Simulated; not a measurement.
# Ca2Ti2F6, r2SCAN: a self-consistent calculation at fixed positions

Program: an electronic-structure code (development build), plane waves with its own PAW datasets. The cell is a known structure type with other elements put in, at an estimated volume. It was generated, and needn't be a real material.

## Input

Lengths are in Å, energies in eV and positions fractional. Keys for the starting density, mixing and convergence are left out.

```yaml
crystal:
  lattice:
    - [3.98086278, 3.98086278, 0.0]
    - [0.0, 3.98086278, 3.98086278]
    - [3.98086278, 0.0, 3.98086278]
  atoms:
    - { symbol: Ca, position: [0.0, 0.0, 0.0] }
    - { symbol: Ca, position: [0.5, 0.5, 0.5] }
    - { symbol: Ti, position: [0.25, 0.25, 0.25] }
    - { symbol: Ti, position: [0.75, 0.75, 0.75] }
    - { symbol: F, position: [0.0, 0.5, 0.5] }
    - { symbol: F, position: [0.5, 0.0, 0.0] }
    - { symbol: F, position: [0.0, 0.5, 0.0] }
    - { symbol: F, position: [0.5, 0.0, 0.5] }
    - { symbol: F, position: [0.0, 0.0, 0.5] }
    - { symbol: F, position: [0.5, 0.5, 0.0] }
kpoints:
  mp_grid: { grid: [4, 4, 4], shift: [0.0, 0.0, 0.0] }
magnetization:
  spin_polarized: true
scf:
  occupations: { method: fermi_dirac }
hamiltonian:
  pseudopotentials: { kind: paw }
  xc: r2scan
basis:
  ecutwfc: 500
```

## Result

- Free energy: -13519.3954 eV per cell, -1351.9395 eV per atom (its zero depends on the PAW datasets)
- Energy extrapolated to zero smearing: -13519.2954 eV per cell
- Valence electrons: 86
- k-points at the start of the run: 8
- Spin: collinear
- Total spin moment of the cell: about 5.5 μB

Electrons near each atom are the smooth valence density's integral over a sphere (radii in Å: Ca 1.40, Ti 1.40, F 0.96). The spheres may overlap, only waves up to 11 Å⁻¹ are summed, and the values aren't ionic charges. The spin moments are the program's own, from other spheres that don't overlap.

| Atom | Electrons | Spin moment, μB |
|---|---|---|
| Ca 1 | 8.42 | 0.25 |
| Ca 2 | 8.42 | 0.25 |
| Ti 3 | 11.91 | 1.36 |
| Ti 4 | 11.91 | 1.36 |
| F 5 | 6.81 | 0.05 |
| F 6 | 6.81 | 0.05 |
| F 7 | 6.81 | 0.05 |
| F 8 | 6.81 | 0.05 |
| F 9 | 6.81 | 0.05 |
| F 10 | 6.81 | 0.05 |

Long-wave Fourier components of the smooth valence density, as its integral over the cell times exp(-iG·r), in electrons:

| h k l | d, Å | Re | Im |
|---|---|---|---|
| 0 1 1 | 3.981 | -16.4 | 0.00 |
| 1 0 1 | 3.981 | -16.4 | 0.00 |
| 1 1 0 | 3.981 | -16.4 | 0.00 |
| 1 2 1 | 2.815 | 14.3 | 0.00 |
| 2 1 1 | 2.815 | 14.3 | 0.00 |
| 0 1 -1 | 2.815 | 14.3 | 0.00 |
| 1 0 -1 | 2.815 | 14.3 | 0.00 |
| 1 1 2 | 2.815 | 14.3 | 0.00 |
| 1 -1 0 | 2.815 | 14.3 | 0.00 |
| 0 0 2 | 2.298 | 24.4 | 0.00 |
| 0 2 0 | 2.298 | 24.4 | 0.00 |
| 2 0 0 | 2.298 | 24.4 | 0.00 |
| 2 2 2 | 2.298 | 24.4 | 0.00 |
| 0 2 2 | 1.990 | 40.9 | 0.00 |

This state isn't known to be the ground state.
